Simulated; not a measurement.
# Ge2Ag2La2, PBE: a self-consistent calculation at fixed positions

Program: an electronic-structure code (development build), plane waves with its own PAW datasets. The cell is strained, with displaced atoms. It was generated, and needn't be a real material.

## Input

Lengths are in Å, energies in eV and positions fractional. Keys for the starting density, mixing and convergence are left out.

```yaml
crystal:
  lattice:
    - [2.284704, 4.116682, 0.030162]
    - [-2.197741, 4.066474, 0.071121]
    - [-0.070953, 0.101296, 7.715814]
  atoms:
    - { symbol: Ge, position: [0.340262, 0.394128, 0.478713] }
    - { symbol: Ge, position: [0.681669, 0.679899, 0.960872] }
    - { symbol: Ag, position: [0.391149, 0.269035, 0.008388] }
    - { symbol: Ag, position: [0.671955, 0.618466, 0.480979] }
    - { symbol: La, position: [0.022609, 0.96052, 0.252286] }
    - { symbol: La, position: [0.036479, 0.989547, 0.755112] }
kpoints:
  mp_grid: { grid: [5, 5, 3], shift: [0.5, 0.5, 0.0] }
magnetization:
  spin_polarized: false
scf:
  occupations: { method: fermi_dirac }
  lower_state_search: "off"
hamiltonian:
  pseudopotentials: { kind: paw }
  xc: pbe
basis:
  ecutwfc: 420
```

## Result

- Free energy: -36273.7176 eV per cell, -6045.6196 eV per atom (its zero depends on the PAW datasets)
- Energy extrapolated to zero smearing: -36273.6906 eV per cell
- Valence electrons: 88
- k-points at the start of the run: 38
- Spin: not polarised

Electrons near each atom are the smooth valence density's integral over a sphere (radii in Å: Ge 1.40, Ag 1.40, La 1.40). The spheres may overlap, only waves up to 11 Å⁻¹ are summed, and the values aren't ionic charges.

| Atom | Electrons |
|---|---|
| Ge 1 | 13.17 |
| Ge 2 | 13.09 |
| Ag 3 | 18.21 |
| Ag 4 | 18.26 |
| La 5 | 8.24 |
| La 6 | 8.22 |

Long-wave Fourier components of the smooth valence density, as the integral over the cell of the density times exp(-iG·r), in electrons:

| h k l | d, Å | Re | Im |
|---|---|---|---|
| 0 0 1 | 7.713 | 0.00 | -1.61 |
| 1 1 0 | 4.090 | -8.20 | 0.46 |
| 1 0 0 | 3.967 | -17.7 | 2.27 |
| 0 1 0 | 3.894 | -14.7 | 0.35 |
| 0 0 2 | 3.857 | 37.7 | 10.6 |
| 1 1 1 | 3.652 | -5.77 | 6.26 |
| 1 1 -1 | 3.575 | -13.4 | 7.75 |
| 1 0 -1 | 3.534 | -0.69 | -3.85 |
| 1 0 1 | 3.522 | -4.97 | -1.95 |
| 0 1 1 | 3.517 | 10.6 | -6.05 |
| 0 1 -1 | 3.437 | 14.3 | -8.89 |
| 1 1 2 | 2.843 | -17.9 | -1.09 |
| 0 1 2 | 2.780 | -32.8 | -8.55 |
| 1 0 -2 | 2.771 | -24.4 | 7.02 |

This state isn't known to be the ground state.
